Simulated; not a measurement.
# Ba4O14Y2Cu6, r2SCAN: a self-consistent calculation at fixed positions

Program: an electronic-structure code (development build), plane waves with its own PAW datasets. The cell is strained, with displaced atoms. It was generated, and needn't be a real material.

## Input

Lengths are in Å, energies in eV and positions fractional. Keys for the starting density, mixing and convergence are left out.

```yaml
crystal:
  lattice:
    - [7.52671, 0.021378, 0.049195]
    - [0.010928, 3.83229, -0.010096]
    - [3.836897, -0.018836, 11.123618]
  atoms:
    - { symbol: Ba, position: [0.15296, 0.501342, 0.19997] }
    - { symbol: Ba, position: [0.648522, 0.500345, 0.194501] }
    - { symbol: Ba, position: [0.342952, 0.492259, 0.803964] }
    - { symbol: Ba, position: [0.838393, 0.505947, 0.813543] }
    - { symbol: O, position: [0.996208, 0.49526, 0.99378] }
    - { symbol: O, position: [0.500052, 0.490913, 0.996688] }
    - { symbol: O, position: [0.421936, 0.014433, 0.161803] }
    - { symbol: O, position: [0.929192, 0.025936, 0.161508] }
    - { symbol: O, position: [0.081736, 0.006815, 0.842901] }
    - { symbol: O, position: [0.572571, 0.981874, 0.828851] }
    - { symbol: "Y", position: [0.996989, 0.505153, 0.494899] }
    - { symbol: "Y", position: [0.504665, 0.509277, 0.49846] }
    - { symbol: O, position: [0.063846, 0.99556, 0.36437] }
    - { symbol: O, position: [0.562136, 0.000525, 0.376891] }
    - { symbol: O, position: [0.435945, 0.991969, 0.625549] }
    - { symbol: O, position: [0.922381, 0.981479, 0.624615] }
    - { symbol: Cu, position: [0.994631, 0.98729, 0.005021] }
    - { symbol: Cu, position: [0.501816, 0.020898, 0.002623] }
    - { symbol: Cu, position: [0.323975, 0.994924, 0.342293] }
    - { symbol: Cu, position: [0.836572, 0.017897, 0.340304] }
    - { symbol: Cu, position: [0.172112, 0.012027, 0.659253] }
    - { symbol: Cu, position: [0.674196, 0.001182, 0.65791] }
    - { symbol: O, position: [0.322097, 0.504649, 0.367911] }
    - { symbol: O, position: [0.801945, 0.48331, 0.372772] }
    - { symbol: O, position: [0.178422, 0.499837, 0.629496] }
    - { symbol: O, position: [0.682076, 0.514521, 0.625374] }
kpoints:
  mp_grid: { grid: [3, 5, 2], shift: [0.5, 0.0, 0.5] }
magnetization:
  spin_polarized: false
scf:
  occupations: { method: fermi_dirac }
  lower_state_search: "off"
hamiltonian:
  pseudopotentials: { kind: paw }
  xc: r2scan
basis:
  ecutwfc: 500
```

## Result

- Free energy: -79339.2504 eV per cell, -3051.5096 eV per atom (its zero depends on the PAW datasets)
- Energy extrapolated to zero smearing: -79339.1426 eV per cell
- Valence electrons: 260
- k-points at the start of the run: 15
- Spin: not polarised

Electrons near each atom are the smooth valence density's integral over a sphere (radii in Å: Ba 1.40, O 0.95, Y 1.40, Cu 1.40). The spheres may overlap, only waves up to 11 Å⁻¹ are summed, and the values aren't ionic charges.

| Atom | Electrons |
|---|---|
| Ba 1 | 7.51 |
| Ba 2 | 7.50 |
| Ba 3 | 7.51 |
| Ba 4 | 7.48 |
| O 5 | 5.65 |
| O 6 | 5.67 |
| O 7 | 5.77 |
| O 8 | 5.78 |
| O 9 | 5.74 |
| O 10 | 5.73 |
| Y 11 | 8.96 |
| Y 12 | 9.06 |
| O 13 | 5.82 |
| O 14 | 5.76 |
| O 15 | 5.77 |
| O 16 | 5.78 |
| Cu 17 | 19.85 |
| Cu 18 | 19.61 |
| Cu 19 | 19.49 |
| Cu 20 | 19.69 |
| Cu 21 | 19.31 |
| Cu 22 | 19.84 |
| O 23 | 5.77 |
| O 24 | 5.80 |
| O 25 | 5.74 |
| O 26 | 5.76 |

Long-wave Fourier components of the smooth valence density, as the integral over the cell of the density times exp(-iG·r), in electrons:

| h k l | d, Å | Re | Im |
|---|---|---|---|
| 0 0 1 | 11.098 | -19.8 | -1.43 |
| 1 0 1 | 7.156 | -0.44 | -1.52 |
| 1 0 0 | 7.099 | 0.19 | 0.96 |
| 0 0 2 | 5.549 | 0.63 | 0.25 |
| 1 0 2 | 5.311 | 0.63 | 3.89 |
| 1 0 -1 | 5.242 | 1.46 | 1.61 |
| 1 0 3 | 3.846 | 1.38 | 1.45 |
| 0 1 0 | 3.832 | 71.1 | -3.12 |
| 1 0 -2 | 3.802 | -1.64 | 1.78 |
| 2 0 1 | 3.763 | 92.0 | -2.00 |
| 0 0 3 | 3.699 | 83.1 | -0.64 |
| 0 1 -1 | 3.628 | 5.92 | -1.04 |
| 0 1 1 | 3.616 | 1.28 | -2.32 |
| 2 0 2 | 3.578 | 24.0 | 1.22 |

This state isn't known to be the ground state.
